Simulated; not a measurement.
# Cd4Mg12, PBE: a self-consistent calculation at fixed positions

Program: an electronic-structure code (development build), plane waves with its own PAW datasets. The cell is a slab in vacuum. It was generated, and needn't be a real material.

## Input

Lengths are in Å, energies in eV and positions fractional. Keys for the starting density, mixing and convergence are left out.

```yaml
crystal:
  lattice:
    - [8.069499, 0.0, 0.0]
    - [-2.557998, -5.628936, 0.0]
    - [0.0, 0.0, 17.593013]
  atoms:
    - { symbol: Cd, position: [0.835064, 0.349907, 0.063453] }
    - { symbol: Cd, position: [0.284222, 0.657303, 0.278723] }
    - { symbol: Cd, position: [0.437157, 0.672907, 0.042282] }
    - { symbol: Cd, position: [0.83293, 0.941301, 0.248234] }
    - { symbol: Mg, position: [0.775857, 0.918873, 0.066315] }
    - { symbol: Mg, position: [0.276837, 0.108942, 0.270545] }
    - { symbol: Mg, position: [0.129866, 0.25755, 0.142569] }
    - { symbol: Mg, position: [0.607363, 0.577371, 0.355813] }
    - { symbol: Mg, position: [0.554332, 0.509913, 0.172239] }
    - { symbol: Mg, position: [0.991254, 0.732738, 0.410861] }
    - { symbol: Mg, position: [0.424176, 0.211543, 0.045753] }
    - { symbol: Mg, position: [0.864878, 0.439209, 0.234051] }
    - { symbol: Mg, position: [0.561107, 0.064205, 0.172773] }
    - { symbol: Mg, position: [0.014808, 0.255187, 0.377293] }
    - { symbol: Mg, position: [0.151777, 0.856009, 0.140115] }
    - { symbol: Mg, position: [0.607297, 0.080463, 0.347962] }
kpoints:
  mp_grid: { grid: [3, 3, 1], shift: [0.0, 0.5, 0.0] }
magnetization:
  spin_polarized: false
scf:
  occupations: { method: fermi_dirac }
  lower_state_search: "off"
hamiltonian:
  pseudopotentials: { kind: paw }
  xc: pbe
basis:
  ecutwfc: 420
```

## Result

- Free energy: -56098.3992 eV per cell, -3506.1499 eV per atom (its zero depends on the PAW datasets)
- Energy extrapolated to zero smearing: -56098.2683 eV per cell
- Valence electrons: 200
- k-points at the start of the run: 5
- Spin: not polarised

Electrons near each atom are the smooth valence density's integral over a sphere (radii in Å: Cd 1.40, Mg 1.40). The spheres may overlap, only waves up to 11 Å⁻¹ are summed, and the values aren't ionic charges.

| Atom | Electrons |
|---|---|
| Cd 1 | 18.77 |
| Cd 2 | 18.75 |
| Cd 3 | 18.77 |
| Cd 4 | 18.81 |
| Mg 5 | 9.02 |
| Mg 6 | 8.95 |
| Mg 7 | 8.98 |
| Mg 8 | 8.81 |
| Mg 9 | 9.01 |
| Mg 10 | 8.72 |
| Mg 11 | 8.89 |
| Mg 12 | 8.93 |
| Mg 13 | 9.07 |
| Mg 14 | 8.80 |
| Mg 15 | 8.96 |
| Mg 16 | 8.85 |

Long-wave Fourier components of the smooth valence density, as its integral over the cell times exp(-iG·r), in electrons:

| h k l | d, Å | Re | Im |
|---|---|---|---|
| 0 0 1 | 17.593 | 46.6 | -139 |
| 0 0 2 | 8.796 | -26.9 | -26.7 |
| 1 0 0 | 7.346 | -6.18 | 13.0 |
| 1 0 1 | 6.779 | -12.4 | 3.86 |
| 1 0 -1 | 6.779 | -25.4 | 5.52 |
| 0 0 3 | 5.864 | 26.9 | -22.1 |
| 1 -1 0 | 5.766 | -7.35 | 21.7 |
| 1 0 2 | 5.639 | -4.60 | 14.5 |
| 1 0 -2 | 5.639 | -11.3 | -2.03 |
| 0 1 0 | 5.629 | -0.40 | 4.28 |
| 1 -1 1 | 5.479 | 8.77 | 13.7 |
| 1 -1 -1 | 5.479 | -18.6 | 7.46 |
| 0 1 1 | 5.361 | 0.06 | -13.8 |
| 0 1 -1 | 5.361 | -7.96 | -2.26 |

This state isn't known to be the ground state.
